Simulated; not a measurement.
# V2O4Li2, PBEsol: a self-consistent calculation at fixed positions

Program: an electronic-structure code (development build), plane waves with its own PAW datasets. The cell is strained, with displaced atoms. It was generated, and needn't be a real material.

## Input

Lengths are in Å, energies in eV and positions fractional. Keys for the starting density, mixing and convergence are left out.

```yaml
crystal:
  lattice:
    - [4.340725, 2.656184, -0.012664]
    - [-1.348377, 2.485524, 0.049262]
    - [1.393169, 0.953094, 5.261455]
  atoms:
    - { symbol: V, position: [0.993441, 0.541161, 0.48718], spin: 2, spin_axis: [0.25213, 0.17249, 0.9522] }
    - { symbol: V, position: [0.507215, 0.031556, 0.49675], spin: -2, spin_axis: [0.25213, 0.17249, 0.9522] }
    - { symbol: O, position: [0.248134, 0.49694, 0.716895] }
    - { symbol: O, position: [0.749055, 0.020568, 0.717554] }
    - { symbol: O, position: [0.249997, 0.989681, 0.264975] }
    - { symbol: O, position: [0.748908, 0.518947, 0.269322] }
    - { symbol: Li, position: [0.994413, 0.027665, 0.017741] }
    - { symbol: Li, position: [0.525252, 0.484866, 0.005041] }
kpoints:
  mp_grid: { grid: [4, 6, 4], shift: [0.5, 0.0, 0.0] }
magnetization:
  noncollinear: true
  spin_orbit: false
scf:
  occupations: { method: cold, width: 0.0438 }
hamiltonian:
  pseudopotentials: { kind: paw }
  xc: pbesol
basis:
  ecutwfc: 420
```

## Result

- Free energy: -8427.5377 eV per cell, -1053.4422 eV per atom (its zero depends on the PAW datasets)
- Energy extrapolated to zero smearing: -8427.5378 eV per cell
- Valence electrons: 56
- k-points at the start of the run: 48
- Spin: spinor wavefunctions
- Total spin moment of the cell: about (0.0, 0.0, 0.0) μB

Electrons near each atom are the smooth valence density's integral over a sphere (radii in Å: V 1.40, O 0.95, Li 1.40). The spheres may overlap, only waves up to 11 Å⁻¹ are summed, and the values aren't ionic charges. The spin moments are the program's own, under a smooth weight round each atom that overlaps its neighbours', so an atom can show some of a neighbour's spin and they needn't add up to the total.

| Atom | Electrons | Spin moment (x, y, z), μB |
|---|---|---|
| V 1 | 12.89 | 0.28, 0.20, 1.07 |
| V 2 | 12.87 | -0.29, -0.20, -1.09 |
| O 3 | 5.66 | -0.01, -0.01, -0.05 |
| O 4 | 5.70 | 0.01, 0.01, 0.03 |
| O 5 | 5.68 | 0.01, 0.01, 0.06 |
| O 6 | 5.73 | -0.01, -0.01, -0.03 |
| Li 7 | 3.06 | 0.00, 0.00, 0.00 |
| Li 8 | 3.04 | 0.00, 0.00, 0.00 |

Long-wave Fourier components of the smooth valence density, as its integral over the cell times exp(-iG·r), in electrons:

| h k l | d, Å | Re | Im |
|---|---|---|---|
| 0 0 1 | 5.263 | -20.4 | -1.60 |
| 1 0 0 | 4.846 | 0.02 | 1.34 |
| 1 0 1 | 4.261 | 0.08 | -1.30 |
| 1 0 -1 | 3.127 | 0.00 | 0.11 |
| 0 1 0 | 2.823 | 0.08 | 0.14 |
| 1 0 2 | 2.675 | -0.40 | 1.64 |
| 0 0 2 | 2.632 | 2.84 | -0.52 |
| 0 1 1 | 2.523 | 1.35 | -0.61 |
| 2 0 1 | 2.506 | -8.46 | -1.16 |
| 1 1 0 | 2.482 | -10.4 | 2.93 |
| 0 1 -1 | 2.453 | -1.36 | -1.06 |
| 1 1 1 | 2.423 | 2.10 | -3.32 |
| 2 0 0 | 2.423 | 2.05 | -0.65 |
| 1 -1 0 | 2.398 | -10.4 | -3.18 |

This state isn't known to be the ground state.
